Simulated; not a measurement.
# Eu2HgN2, PBE0: a self-consistent calculation at fixed positions

Program: an electronic-structure code (development build), plane waves with its own PAW datasets. The cell is a known structure type with other elements put in, at an estimated volume. It was generated, and needn't be a real material.

## Input

Lengths are in Å, energies in eV and positions fractional. Keys for the starting density, mixing and convergence are left out.

```yaml
crystal:
  lattice:
    - [0.0, 4.036234, 0.0]
    - [4.036234, 0.0, 0.0]
    - [2.018117, 2.018117, -6.768395]
  atoms:
    - { symbol: Eu, position: [0.3409, 0.3409, 0.3182], spin: 7.0 }
    - { symbol: Eu, position: [0.6591, 0.6591, 0.6818], spin: 7.0 }
    - { symbol: Hg, position: [0.0, 0.0, 0.0] }
    - { symbol: "N", position: [0.1449, 0.1449, 0.7102] }
    - { symbol: "N", position: [0.8551, 0.8551, 0.2898] }
kpoints:
  mp_grid: { grid: [5, 5, 3], shift: [0, 0, 0] }
magnetization:
  spin_polarized: true
scf:
  occupations: { method: cold, width: 0.0428 }
hamiltonian:
  pseudopotentials: { kind: paw }
  xc: pbe0
basis:
  ecutwfc: 420
```

## Result

- Free energy: -32117.4363 eV per cell, -6423.4873 eV per atom (its zero depends on the PAW datasets)
- Energy extrapolated to zero smearing: -32117.4363 eV per cell
- Valence electrons: 64
- k-points at the start of the run: 24
- Spin: collinear
- Total spin moment of the cell: about 14.0 μB

Electrons near each atom are the smooth valence density's integral over a sphere (radii in Å: Eu 1.40, Hg 1.40, N 1.02). The spheres may overlap, only waves up to 11 Å⁻¹ are summed, and the values aren't ionic charges. The spin moments are the program's own, from other spheres that don't overlap.

| Atom | Electrons | Spin moment, μB |
|---|---|---|
| Eu 1 | 14.80 | 6.81 |
| Eu 2 | 14.80 | 6.81 |
| Hg 3 | 19.05 | 0.00 |
| N 4 | 4.77 | -0.09 |
| N 5 | 4.77 | -0.09 |

Long-wave Fourier components of the smooth valence density, as its integral over the cell times exp(-iG·r), in electrons:

| h k l | d, Å | Re | Im |
|---|---|---|---|
| 0 0 1 | 6.768 | 3.21 | 0.00 |
| 0 1 0 | 3.868 | 7.22 | 0.00 |
| 0 1 1 | 3.868 | 7.22 | 0.00 |
| 1 0 0 | 3.868 | 7.22 | 0.00 |
| 1 0 1 | 3.868 | 7.22 | 0.00 |
| 0 0 2 | 3.384 | -7.51 | 0.00 |
| 0 1 2 | 3.008 | 25.5 | 0.00 |
| 0 1 -1 | 3.008 | 25.5 | 0.00 |
| 1 0 2 | 3.008 | 25.5 | 0.00 |
| 1 0 -1 | 3.008 | 25.5 | 0.00 |
| 1 1 1 | 2.854 | 37.3 | 0.00 |
| 1 -1 0 | 2.854 | 37.3 | 0.00 |
| 1 1 0 | 2.630 | 2.22 | 0.00 |
| 1 1 2 | 2.630 | 2.22 | 0.00 |

This state isn't known to be the ground state.
